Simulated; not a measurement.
# Be2, a composed functional: a self-consistent calculation at fixed positions

Program: an electronic-structure code (development build), plane waves with its own PAW datasets. The cell matches entry 9012031 of the Crystallography Open Database, at 1.042 times its volume per atom.

## Input

Lengths are in Å, energies in eV and positions fractional. Keys for the starting density, mixing and convergence are left out.

```yaml
crystal:
  lattice:
    - [2.36185578, 0.0, 0.0]
    - [-1.18092789, 2.04542792, 0.0]
    - [0.0, 0.0, 3.67902119]
  atoms:
    - { symbol: Be, position: [0.33333, 0.66667, 0.25] }
    - { symbol: Be, position: [0.66666, 0.33333, 0.75] }
kpoints:
  mp_grid: { grid: [9, 9, 5], shift: [0.0, 0.0, 0.0] }
magnetization:
  spin_polarized: false
scf:
  occupations: { method: fermi_dirac }
  lower_state_search: "off"
hamiltonian:
  pseudopotentials: { kind: paw }
  xc: { exchange: r2scan, correlation: pbesol }
basis:
  ecutwfc: 500
```

## Result

- Free energy: -187.5006 eV per cell, -93.7503 eV per atom (its zero depends on the PAW datasets)
- Energy extrapolated to zero smearing: -187.4988 eV per cell
- Valence electrons: 4
- k-points at the start of the run: 36
- Spin: not polarised

Electrons near each atom are the smooth valence density's integral over a sphere (radii in Å: Be 1.31). The spheres may overlap, only waves up to 11 Å⁻¹ are summed, and the values aren't ionic charges.

| Atom | Electrons |
|---|---|
| Be 1 | 2.14 |
| Be 2 | 2.14 |

Long-wave Fourier components of the smooth valence density, as its integral over the cell times exp(-iG·r), in electrons:

| h k l | d, Å | Re | Im |
|---|---|---|---|
| 0 1 0 | 2.045 | -0.10 | 0.00 |
| 1 0 0 | 2.045 | -0.10 | 0.00 |
| 1 -1 0 | 2.045 | -0.10 | 0.00 |
| 0 0 2 | 1.839 | 0.09 | 0.00 |
| 0 1 1 | 1.788 | -0.10 | 0.00 |
| 0 1 -1 | 1.788 | 0.10 | 0.00 |
| 1 0 1 | 1.788 | 0.10 | 0.00 |
| 1 0 -1 | 1.788 | -0.10 | 0.00 |
| 1 -1 1 | 1.788 | -0.10 | 0.00 |
| 1 -1 -1 | 1.788 | 0.10 | 0.00 |
| 0 1 2 | 1.368 | -0.04 | 0.00 |
| 0 1 -2 | 1.368 | -0.04 | 0.00 |
| 1 0 2 | 1.368 | -0.04 | 0.00 |
| 1 0 -2 | 1.368 | -0.04 | 0.00 |

This state isn't known to be the ground state.
